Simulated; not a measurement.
# F4Au2K2Na4, r2SCAN: a self-consistent calculation at fixed positions

Program: an electronic-structure code (development build), plane waves with its own PAW datasets. The cell is a known structure type with other elements put in, at an estimated volume. It was generated, and needn't be a real material.

## Input

Lengths are in Å, energies in eV and positions fractional. Keys for the starting density, mixing and convergence are left out.

```yaml
crystal:
  lattice:
    - [10.554482, 0.0, 0.0]
    - [0.0, 5.631253, 0.0]
    - [0.0, 0.0, 4.116413]
  atoms:
    - { symbol: F, position: [0.1442, 0.753, 0.0] }
    - { symbol: F, position: [0.8558, 0.247, 0.0] }
    - { symbol: F, position: [0.6442, 0.747, 0.5] }
    - { symbol: F, position: [0.3558, 0.253, 0.5] }
    - { symbol: Au, position: [0.0, 0.0, 0.0] }
    - { symbol: Au, position: [0.5, 0.5, 0.5] }
    - { symbol: K, position: [0.0, 0.5, 0.5] }
    - { symbol: K, position: [0.5, 0.0, 0.0] }
    - { symbol: Na, position: [0.2648, 0.3996, 0.0] }
    - { symbol: Na, position: [0.7352, 0.6004, 0.0] }
    - { symbol: Na, position: [0.7648, 0.1004, 0.5] }
    - { symbol: Na, position: [0.2352, 0.8996, 0.5] }
kpoints:
  mp_grid: { grid: [2, 3, 5], shift: [0.5, 0.0, 0.5] }
magnetization:
  spin_polarized: false
scf:
  occupations: { method: fermi_dirac, width: 0.0761 }
  lower_state_search: "off"
hamiltonian:
  pseudopotentials: { kind: paw }
  xc: r2scan
basis:
  ecutwfc: 500
```

## Result

- Free energy: -38608.9461 eV per cell, -3217.4122 eV per atom (its zero depends on the PAW datasets)
- Energy extrapolated to zero smearing: -38608.9055 eV per cell
- Valence electrons: 120
- k-points at the start of the run: 6
- Spin: not polarised

Electrons near each atom are the smooth valence density's integral over a sphere (radii in Å: F 0.96, Au 1.40, K 1.40, Na 1.40). The spheres may overlap, only waves up to 11 Å⁻¹ are summed, and the values aren't ionic charges.

| Atom | Electrons |
|---|---|
| F 1 | 6.74 |
| F 2 | 6.74 |
| F 3 | 6.74 |
| F 4 | 6.74 |
| Au 5 | 17.92 |
| Au 6 | 17.92 |
| K 7 | 7.84 |
| K 8 | 7.84 |
| Na 9 | 8.29 |
| Na 10 | 8.29 |
| Na 11 | 8.29 |
| Na 12 | 8.29 |

Long-wave Fourier components of the smooth valence density, as its integral over the cell times exp(-iG·r), in electrons:

| h k l | d, Å | Re | Im |
|---|---|---|---|
| 2 0 0 | 5.277 | 9.35 | 0.00 |
| 1 1 0 | 4.968 | 20.6 | 0.00 |
| 1 -1 0 | 4.968 | 20.6 | 0.00 |
| 2 1 0 | 3.851 | 26.6 | 0.00 |
| 2 -1 0 | 3.851 | -26.6 | 0.00 |
| 1 0 1 | 3.835 | 28.2 | 0.00 |
| 1 0 -1 | 3.835 | 28.2 | 0.00 |
| 0 1 1 | 3.323 | 14.3 | 0.00 |
| 0 1 -1 | 3.323 | 14.3 | 0.00 |
| 1 1 1 | 3.170 | 1.89 | 0.00 |
| 1 1 -1 | 3.170 | 1.89 | 0.00 |
| 1 -1 1 | 3.170 | -1.89 | 0.00 |
| 1 -1 -1 | 3.170 | -1.89 | 0.00 |
| 3 1 0 | 2.984 | 7.12 | 0.00 |

This state isn't known to be the ground state.
